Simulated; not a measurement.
# Ag2ILi, PBE: a self-consistent calculation at fixed positions

Program: an electronic-structure code (development build), plane waves with its own PAW datasets. The cell is a known structure type with other elements put in, then strained and with its atoms displaced. It was generated, and needn't be a real material.

## Input

Lengths are in Å, energies in eV and positions fractional. Keys for the starting density, mixing and convergence are left out.

```yaml
crystal:
  lattice:
    - [0.039542, 3.53598, 3.513012]
    - [3.606944, -0.041125, 3.593679]
    - [3.596605, 3.606308, -0.030786]
  atoms:
    - { symbol: Ag, position: [0.128656, 0.19342, 0.376417] }
    - { symbol: Ag, position: [0.662794, 0.749173, 0.78301] }
    - { symbol: I, position: [0.496548, 0.391423, 0.585065] }
    - { symbol: Li, position: [0.078599, 0.963095, 0.980103] }
kpoints:
  mp_grid: { grid: [5, 4, 4], shift: [0.5, 0.5, 0.5] }
magnetization:
  spin_polarized: false
scf:
  occupations: { method: fermi_dirac }
  lower_state_search: "off"
hamiltonian:
  pseudopotentials: { kind: paw }
  xc: pbe
basis:
  ecutwfc: 420
```

## Result

- Free energy: -22897.4179 eV per cell, -5724.3545 eV per atom (its zero depends on the PAW datasets)
- Energy extrapolated to zero smearing: -22897.3944 eV per cell
- Valence electrons: 58
- k-points at the start of the run: 40
- Spin: not polarised

Electrons near each atom are the smooth valence density's integral over a sphere (radii in Å: Ag 1.40, I 1.40, Li 1.40). The spheres may overlap, only waves up to 11 Å⁻¹ are summed, and the values aren't ionic charges.

| Atom | Electrons |
|---|---|
| Ag 1 | 18.04 |
| Ag 2 | 18.01 |
| I 3 | 15.10 |
| Li 4 | 2.67 |

Long-wave Fourier components of the smooth valence density, as its integral over the cell times exp(-iG·r), in electrons:

| h k l | d, Å | Re | Im |
|---|---|---|---|
| 0 1 0 | 4.185 | -2.48 | -6.48 |
| 0 0 1 | 4.169 | -16.5 | 11.0 |
| 1 1 1 | 4.122 | -9.92 | -2.31 |
| 1 0 0 | 4.061 | -8.06 | 0.62 |
| 1 0 1 | 3.590 | -15.5 | -10.7 |
| 0 1 1 | 3.582 | -13.4 | 11.3 |
| 1 1 0 | 3.567 | -7.47 | -13.2 |
| 0 1 -1 | 2.571 | 20.1 | 20.8 |
| 1 1 2 | 2.546 | 30.4 | -6.56 |
| 1 2 1 | 2.546 | 26.3 | 17.3 |
| 1 -1 0 | 2.525 | 27.3 | 3.66 |
| 1 0 -1 | 2.510 | 16.5 | 21.8 |
| 2 1 1 | 2.492 | 21.3 | 18.6 |
| 1 0 2 | 2.184 | 6.06 | 2.96 |

This state isn't known to be the ground state.
